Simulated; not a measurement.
# ZrRb2Si2O6, LDA: a self-consistent calculation at fixed positions

Program: an electronic-structure code (development build), plane waves with its own PAW datasets. The cell is a known structure type with other elements put in, at an estimated volume. It was generated, and needn't be a real material.

## Input

Lengths are in Å, energies in eV and positions fractional. Keys for the starting density, mixing and convergence are left out.

```yaml
crystal:
  lattice:
    - [2.781644, 4.817947, 0.0]
    - [-2.781644, 4.817947, 0.0]
    - [0.0, -3.211965, 6.149135]
  atoms:
    - { symbol: Zr, position: [0.0, 0.0, 0.0] }
    - { symbol: Rb, position: [0.20963, 0.20963, 0.62889] }
    - { symbol: Rb, position: [0.79037, 0.79037, 0.37111] }
    - { symbol: Si, position: [0.4033, 0.4034, 0.21] }
    - { symbol: Si, position: [0.5967, 0.5966, 0.79] }
    - { symbol: O, position: [0.25359, 0.25359, 0.21267] }
    - { symbol: O, position: [0.70549, 0.25359, 0.21267] }
    - { symbol: O, position: [0.25359, 0.70549, 0.21267] }
    - { symbol: O, position: [0.29451, 0.74641, 0.78733] }
    - { symbol: O, position: [0.74641, 0.74641, 0.78733] }
    - { symbol: O, position: [0.74641, 0.29451, 0.78733] }
kpoints:
  mp_grid: { grid: [4, 4, 3], shift: [0.5, 0.5, 0.5] }
magnetization:
  spin_polarized: false
scf:
  occupations: { method: gaussian, width: 0.0695 }
  lower_state_search: "off"
hamiltonian:
  pseudopotentials: { kind: paw }
  xc: lda
basis:
  ecutwfc: 420
```

## Result

- Free energy: -14974.8563 eV per cell, -1361.3506 eV per atom (its zero depends on the PAW datasets)
- Energy extrapolated to zero smearing: -14974.8510 eV per cell
- Valence electrons: 74
- k-points at the start of the run: 24
- Spin: not polarised

Electrons near each atom are the smooth valence density's integral over a sphere (radii in Å: Zr 1.40, Rb 1.40, Si 1.40, O 0.95). The spheres may overlap, only waves up to 11 Å⁻¹ are summed, and the values aren't ionic charges.

| Atom | Electrons |
|---|---|
| Zr 1 | 10.09 |
| Rb 2 | 7.49 |
| Rb 3 | 7.49 |
| Si 4 | 8.96 |
| Si 5 | 8.96 |
| O 6 | 5.93 |
| O 7 | 5.93 |
| O 8 | 5.93 |
| O 9 | 5.93 |
| O 10 | 5.93 |
| O 11 | 5.93 |

Long-wave Fourier components of the smooth valence density, as its integral over the cell times exp(-iG·r), in electrons:

| h k l | d, Å | Re | Im |
|---|---|---|---|
| 0 0 1 | 6.149 | 8.99 | 0.00 |
| 0 1 0 | 4.662 | 4.43 | 0.00 |
| 1 0 0 | 4.662 | 4.44 | 0.00 |
| 1 1 -1 | 4.662 | 4.44 | 0.00 |
| 0 1 -1 | 4.271 | 9.05 | 0.00 |
| 1 0 -1 | 4.271 | 9.05 | 0.00 |
| 1 1 0 | 4.271 | 9.05 | 0.00 |
| 0 1 1 | 3.332 | -0.76 | 0.00 |
| 1 0 1 | 3.332 | -0.76 | 0.00 |
| 1 1 -2 | 3.332 | -0.76 | 0.00 |
| 0 0 2 | 3.075 | -20.8 | 0.00 |
| 0 1 -2 | 2.929 | 22.0 | 0.00 |
| 1 0 -2 | 2.929 | 22.0 | 0.00 |
| 1 1 1 | 2.929 | 22.0 | 0.00 |

This state isn't known to be the ground state.
